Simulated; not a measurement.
# Li8Ga8S16, a composed functional: a self-consistent calculation at fixed positions

Program: an electronic-structure code (development build), plane waves with its own PAW datasets. The cell is strained, with displaced atoms. It was generated, and needn't be a real material.

## Input

Lengths are in Å, energies in eV and positions fractional. Keys for the starting density, mixing and convergence are left out.

```yaml
crystal:
  lattice:
    - [6.712458, -0.001597, 0.002792]
    - [-0.001928, 8.095464, -0.003775]
    - [0.005343, -0.005983, 12.840621]
  atoms:
    - { symbol: Li, position: [0.405398, 0.09394, 0.061917] }
    - { symbol: Li, position: [0.465013, 0.143254, 0.549548] }
    - { symbol: Li, position: [0.581189, 0.839727, 0.31849] }
    - { symbol: Li, position: [0.615007, 0.841598, 0.817482] }
    - { symbol: Li, position: [0.049494, 0.656404, 0.292085] }
    - { symbol: Li, position: [0.068356, 0.672128, 0.820631] }
    - { symbol: Li, position: [0.972721, 0.372487, 0.050968] }
    - { symbol: Li, position: [0.924511, 0.382869, 0.588016] }
    - { symbol: Ga, position: [0.095211, 0.133803, 0.322705] }
    - { symbol: Ga, position: [0.091716, 0.092954, 0.805997] }
    - { symbol: Ga, position: [0.907226, 0.867133, 0.063014] }
    - { symbol: Ga, position: [0.96072, 0.876843, 0.556547] }
    - { symbol: Ga, position: [0.399759, 0.591111, 0.065999] }
    - { symbol: Ga, position: [0.455433, 0.617286, 0.539446] }
    - { symbol: Ga, position: [0.574144, 0.357277, 0.31614] }
    - { symbol: Ga, position: [0.529973, 0.369907, 0.802202] }
    - { symbol: S, position: [0.099785, 0.653662, 0.003361] }
    - { symbol: S, position: [0.101192, 0.662492, 0.514766] }
    - { symbol: S, position: [0.928955, 0.32803, 0.259545] }
    - { symbol: S, position: [0.905544, 0.346934, 0.752029] }
    - { symbol: S, position: [0.402439, 0.114044, 0.264383] }
    - { symbol: S, position: [0.390874, 0.118952, 0.766539] }
    - { symbol: S, position: [0.599189, 0.862461, 0.993096] }
    - { symbol: S, position: [0.612116, 0.84293, 0.513314] }
    - { symbol: S, position: [0.075006, 0.086241, 0.516329] }
    - { symbol: S, position: [0.092654, 0.109262, 0.994096] }
    - { symbol: S, position: [0.929225, 0.887928, 0.261139] }
    - { symbol: S, position: [0.956605, 0.890696, 0.739922] }
    - { symbol: S, position: [0.403546, 0.615329, 0.246827] }
    - { symbol: S, position: [0.44733, 0.588189, 0.741799] }
    - { symbol: S, position: [0.542637, 0.401985, 0.500973] }
    - { symbol: S, position: [0.540789, 0.356161, 0.004424] }
kpoints:
  mp_grid: { grid: [3, 3, 2], shift: [0.0, 0.5, 0.0] }
magnetization:
  spin_polarized: false
scf:
  occupations: { method: fermi_dirac, width: 0.1016 }
  lower_state_search: "off"
hamiltonian:
  pseudopotentials: { kind: paw }
  xc: { exchange: { rpbe: 0.89, b88: 0.11 }, correlation: lyp }
basis:
  ecutwfc: 420
```

## Result

- Free energy: -46490.7098 eV per cell, -1452.8347 eV per atom (its zero depends on the PAW datasets)
- Energy extrapolated to zero smearing: -46490.7095 eV per cell
- Valence electrons: 224
- k-points at the start of the run: 10
- Spin: not polarised

Electrons near each atom are the smooth valence density's integral over a sphere (radii in Å: Li 1.40, Ga 1.40, S 1.32). The spheres may overlap, only waves up to 11 Å⁻¹ are summed, and the values aren't ionic charges.

| Atom | Electrons |
|---|---|
| Li 1 | 2.89 |
| Li 2 | 2.65 |
| Li 3 | 2.76 |
| Li 4 | 2.77 |
| Li 5 | 2.95 |
| Li 6 | 2.85 |
| Li 7 | 2.59 |
| Li 8 | 2.81 |
| Ga 9 | 12.36 |
| Ga 10 | 12.58 |
| Ga 11 | 12.04 |
| Ga 12 | 12.90 |
| Ga 13 | 12.12 |
| Ga 14 | 12.71 |
| Ga 15 | 11.86 |
| Ga 16 | 12.30 |
| S 17 | 5.47 |
| S 18 | 5.54 |
| S 19 | 5.45 |
| S 20 | 5.33 |
| S 21 | 5.40 |
| S 22 | 5.54 |
| S 23 | 5.36 |
| S 24 | 5.49 |
| S 25 | 5.66 |
| S 26 | 5.38 |
| S 27 | 5.40 |
| S 28 | 5.64 |
| S 29 | 5.34 |
| S 30 | 5.56 |
| S 31 | 5.75 |
| S 32 | 5.32 |

Long-wave Fourier components of the smooth valence density, as the integral over the cell of the density times exp(-iG·r), in electrons:

| h k l | d, Å | Re | Im |
|---|---|---|---|
| 0 0 1 | 12.841 | -3.45 | 0.64 |
| 0 1 0 | 8.095 | 3.97 | 0.97 |
| 0 1 -1 | 6.851 | 0.35 | -3.17 |
| 0 1 1 | 6.845 | -0.34 | 1.23 |
| 1 0 0 | 6.713 | -0.70 | -10.0 |
| 0 0 2 | 6.420 | 1.94 | 1.96 |
| 1 0 1 | 5.951 | 0.86 | -2.14 |
| 1 0 -1 | 5.947 | -0.41 | -4.10 |
| 1 -1 0 | 5.168 | 59.1 | -7.17 |
| 1 1 0 | 5.166 | 49.6 | 7.05 |
| 0 1 -2 | 5.033 | -35.9 | 35.1 |
| 0 1 2 | 5.028 | 30.5 | 44.5 |
| 1 -1 1 | 4.797 | 2.54 | 8.09 |
| 1 1 1 | 4.793 | -5.44 | 10.3 |

This state isn't known to be the ground state.
